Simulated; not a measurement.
# Si2S2Zr2, PBE: a self-consistent calculation at fixed positions

Program: an electronic-structure code (development build), plane waves with its own PAW datasets. The cell is a known structure type with other elements put in, then strained and with its atoms displaced. It was generated, and needn't be a real material.

## Input

Lengths are in Å, energies in eV and positions fractional. Keys for the starting density, mixing and convergence are left out.

```yaml
crystal:
  lattice:
    - [3.343203, 0.034285, -0.014111]
    - [0.034285, 3.532793, 0.007529]
    - [-0.032071, 0.017111, 7.683196]
  atoms:
    - { symbol: Si, position: [0.996418, 0.023875, 0.993274] }
    - { symbol: Si, position: [0.495138, 0.527766, 0.015112] }
    - { symbol: S, position: [0.117261, 0.506684, 0.603521] }
    - { symbol: S, position: [0.577855, 0.086855, 0.379954] }
    - { symbol: Zr, position: [0.951837, 0.499382, 0.270371] }
    - { symbol: Zr, position: [0.495838, 0.930933, 0.73445] }
kpoints:
  mp_grid: { grid: [5, 5, 3], shift: [0.0, 0.5, 0.0] }
magnetization:
  spin_polarized: false
scf:
  occupations: { method: fermi_dirac, width: 0.0476 }
  lower_state_search: "off"
hamiltonian:
  pseudopotentials: { kind: paw }
  xc: pbe
basis:
  ecutwfc: 420
```

## Result

- Free energy: -11446.6614 eV per cell, -1907.7769 eV per atom (its zero depends on the PAW datasets)
- Energy extrapolated to zero smearing: -11446.6585 eV per cell
- Valence electrons: 44
- k-points at the start of the run: 38
- Spin: not polarised

Electrons near each atom are the smooth valence density's integral over a sphere (radii in Å: Si 1.40, S 1.32, Zr 1.40). The spheres may overlap, only waves up to 11 Å⁻¹ are summed, and the values aren't ionic charges.

| Atom | Electrons |
|---|---|
| Si 1 | 3.90 |
| Si 2 | 3.97 |
| S 3 | 5.72 |
| S 4 | 5.83 |
| Zr 5 | 10.73 |
| Zr 6 | 10.51 |

Long-wave Fourier components of the smooth valence density, as its integral over the cell times exp(-iG·r), in electrons:

| h k l | d, Å | Re | Im |
|---|---|---|---|
| 0 0 1 | 7.683 | -3.78 | -0.57 |
| 0 0 2 | 3.841 | -9.96 | 0.39 |
| 0 1 0 | 3.532 | -1.17 | 1.42 |
| 1 0 0 | 3.343 | -0.72 | 1.19 |
| 0 1 1 | 3.215 | -3.13 | 9.74 |
| 0 1 -1 | 3.204 | 4.66 | -8.06 |
| 1 0 -1 | 3.075 | -4.09 | 9.16 |
| 1 0 1 | 3.056 | 4.05 | -8.46 |
| 0 1 2 | 2.606 | 1.62 | -0.21 |
| 0 1 -2 | 2.594 | -1.62 | -3.79 |
| 0 0 3 | 2.561 | 6.24 | 0.11 |
| 1 0 -2 | 2.532 | 3.14 | -0.73 |
| 1 0 2 | 2.511 | -2.02 | -2.26 |
| 1 1 0 | 2.452 | -9.39 | -0.84 |

This state isn't known to be the ground state.
